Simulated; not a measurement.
# Ba2O2B2F8, LDA: a self-consistent calculation at fixed positions

Program: an electronic-structure code (development build), plane waves with its own PAW datasets. The cell is a known structure type with other elements put in, then strained and with its atoms displaced. It was generated, and needn't be a real material.

## Input

Lengths are in Å, energies in eV and positions fractional. Keys for the starting density, mixing and convergence are left out.

```yaml
crystal:
  lattice:
    - [5.019052, -0.002052, 0.001873]
    - [-0.00367, 8.965003, -0.00672]
    - [0.001696, -0.003402, 4.509146]
  atoms:
    - { symbol: Ba, position: [0.965032, 0.70312, 0.976389] }
    - { symbol: Ba, position: [0.503212, 0.30599, 0.494107] }
    - { symbol: O, position: [0.507958, 0.520928, 0.977664] }
    - { symbol: O, position: [0.994406, 0.48672, 0.478072] }
    - { symbol: B, position: [0.483108, 0.867042, 0.427403] }
    - { symbol: B, position: [0.005775, 0.138552, 0.88898] }
    - { symbol: F, position: [0.513061, 0.848886, 0.107886] }
    - { symbol: F, position: [0.992673, 0.14209, 0.590758] }
    - { symbol: F, position: [0.291209, 0.798828, 0.465859] }
    - { symbol: F, position: [0.221889, 0.20418, 0.978796] }
    - { symbol: F, position: [0.732379, 0.799523, 0.462322] }
    - { symbol: F, position: [0.777419, 0.195157, 0.983298] }
    - { symbol: F, position: [0.480016, 0.998203, 0.480055] }
    - { symbol: F, position: [0.005918, 0.995922, 0.980427] }
kpoints:
  mp_grid: { grid: [4, 2, 4], shift: [0.5, 0.0, 0.0] }
magnetization:
  spin_polarized: false
scf:
  occupations: { method: fermi_dirac }
  lower_state_search: "off"
hamiltonian:
  pseudopotentials: { kind: paw }
  xc: lda
basis:
  ecutwfc: 420
```

## Result

- Free energy: -19326.6808 eV per cell, -1380.4772 eV per atom (its zero depends on the PAW datasets)
- Energy extrapolated to zero smearing: -19326.5194 eV per cell
- Valence electrons: 94
- k-points at the start of the run: 16
- Spin: not polarised

Electrons near each atom are the smooth valence density's integral over a sphere (radii in Å: Ba 1.40, O 0.95, B 1.15, F 0.96). The spheres may overlap, only waves up to 11 Å⁻¹ are summed, and the values aren't ionic charges.

| Atom | Electrons |
|---|---|
| Ba 1 | 7.31 |
| Ba 2 | 7.28 |
| O 3 | 5.29 |
| O 4 | 5.29 |
| B 5 | 8.81 |
| B 6 | 7.69 |
| F 7 | 6.85 |
| F 8 | 6.87 |
| F 9 | 7.05 |
| F 10 | 6.91 |
| F 11 | 6.86 |
| F 12 | 6.90 |
| F 13 | 6.99 |
| F 14 | 6.88 |

Long-wave Fourier components of the smooth valence density, as its integral over the cell times exp(-iG·r), in electrons:

| h k l | d, Å | Re | Im |
|---|---|---|---|
| 0 1 0 | 8.965 | 16.6 | 0.96 |
| 1 0 0 | 5.019 | -0.19 | 1.75 |
| 0 0 1 | 4.509 | -0.36 | -0.90 |
| 0 2 0 | 4.482 | -10.4 | 0.24 |
| 1 -1 0 | 4.381 | 2.06 | 6.19 |
| 1 1 0 | 4.378 | -0.90 | -8.44 |
| 0 1 -1 | 4.031 | -10.1 | -5.41 |
| 0 1 1 | 4.026 | 9.88 | -6.53 |
| 1 0 1 | 3.356 | 7.19 | 11.2 |
| 1 0 -1 | 3.353 | 6.70 | -8.22 |
| 1 -2 0 | 3.345 | -0.21 | 17.5 |
| 1 2 0 | 3.342 | 1.39 | -20.0 |
| 0 2 -1 | 3.181 | -11.4 | -13.4 |
| 0 2 1 | 3.177 | 9.71 | -11.4 |

This state isn't known to be the ground state.
